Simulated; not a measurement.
# Fe2O2Cl2, PBE +U: a self-consistent calculation at fixed positions

Program: an electronic-structure code (development build), plane waves with its own PAW datasets. The cell is strained, with displaced atoms. It was generated, and needn't be a real material.

## Input

Lengths are in Å, energies in eV and positions fractional. Keys for the starting density, mixing and convergence are left out.

```yaml
crystal:
  lattice:
    - [3.705632, -0.023287, 0.047913]
    - [-0.049369, 7.993157, 0.070716]
    - [0.042163, 0.029354, 3.276104]
  atoms:
    - { symbol: Fe, position: [0.010981, 0.048491, 0.50004] }
    - { symbol: Fe, position: [0.547215, 0.890433, 0.01232] }
    - { symbol: O, position: [0.997317, 0.90462, 0.965961] }
    - { symbol: O, position: [0.516228, 0.061265, 0.520735] }
    - { symbol: Cl, position: [0.027736, 0.29481, 0.006536] }
    - { symbol: Cl, position: [0.475183, 0.682835, 0.495541] }
kpoints:
  mp_grid: { grid: [5, 3, 6], shift: [0.0, 0.0, 0.5] }
magnetization:
  spin_polarized: true
scf:
  occupations: { method: fermi_dirac }
hamiltonian:
  pseudopotentials: { kind: paw }
  xc: pbe
  hubbard:
    projectors: all-electron-ortho-atomic
    sites: [{ species: Fe, l: d, u_eff: 5.65 }]
basis:
  ecutwfc: 420
```

## Result

- Free energy: -12248.9601 eV per cell, -2041.4933 eV per atom (its zero depends on the PAW datasets)
- Energy extrapolated to zero smearing: -12248.9246 eV per cell
- Valence electrons: 58
- k-points at the start of the run: 45
- Spin: collinear
- Total spin moment of the cell: about 1.7 μB

Electrons near each atom are the smooth valence density's integral over a sphere (radii in Å: Fe 1.40, O 0.95, Cl 1.28). The spheres may overlap, only waves up to 11 Å⁻¹ are summed, and the values aren't ionic charges. The spin moments are the program's own, from other spheres that don't overlap.

| Atom | Electrons | Spin moment, μB |
|---|---|---|
| Fe 1 | 16.32 | -2.91 |
| Fe 2 | 16.35 | 3.43 |
| O 3 | 5.90 | 0.18 |
| O 4 | 5.77 | 0.17 |
| Cl 5 | 6.09 | 0.27 |
| Cl 6 | 6.27 | 0.19 |

Long-wave Fourier components of the smooth valence density, as its integral over the cell times exp(-iG·r), in electrons:

| h k l | d, Å | Re | Im |
|---|---|---|---|
| 0 1 0 | 7.992 | 31.5 | 5.74 |
| 0 2 0 | 3.996 | 11.2 | 5.35 |
| 1 0 0 | 3.704 | 0.64 | 1.93 |
| 1 -1 0 | 3.377 | 5.17 | 16.5 |
| 1 1 0 | 3.345 | 0.32 | -10.7 |
| 0 0 1 | 3.275 | -0.22 | 0.43 |
| 0 1 1 | 3.050 | -2.01 | 8.70 |
| 0 1 -1 | 3.011 | -2.37 | 7.19 |
| 1 -2 0 | 2.734 | 8.24 | 6.66 |
| 1 2 0 | 2.700 | 1.57 | -4.46 |
| 0 3 0 | 2.664 | 7.04 | 2.15 |
| 0 2 1 | 2.556 | -7.94 | 26.1 |
| 0 2 -1 | 2.511 | -8.51 | 24.4 |
| 1 0 1 | 2.486 | -6.79 | 4.27 |

A later search on this cell and these settings reached a state 1.0 meV per atom lower, so the state above isn't the ground state.
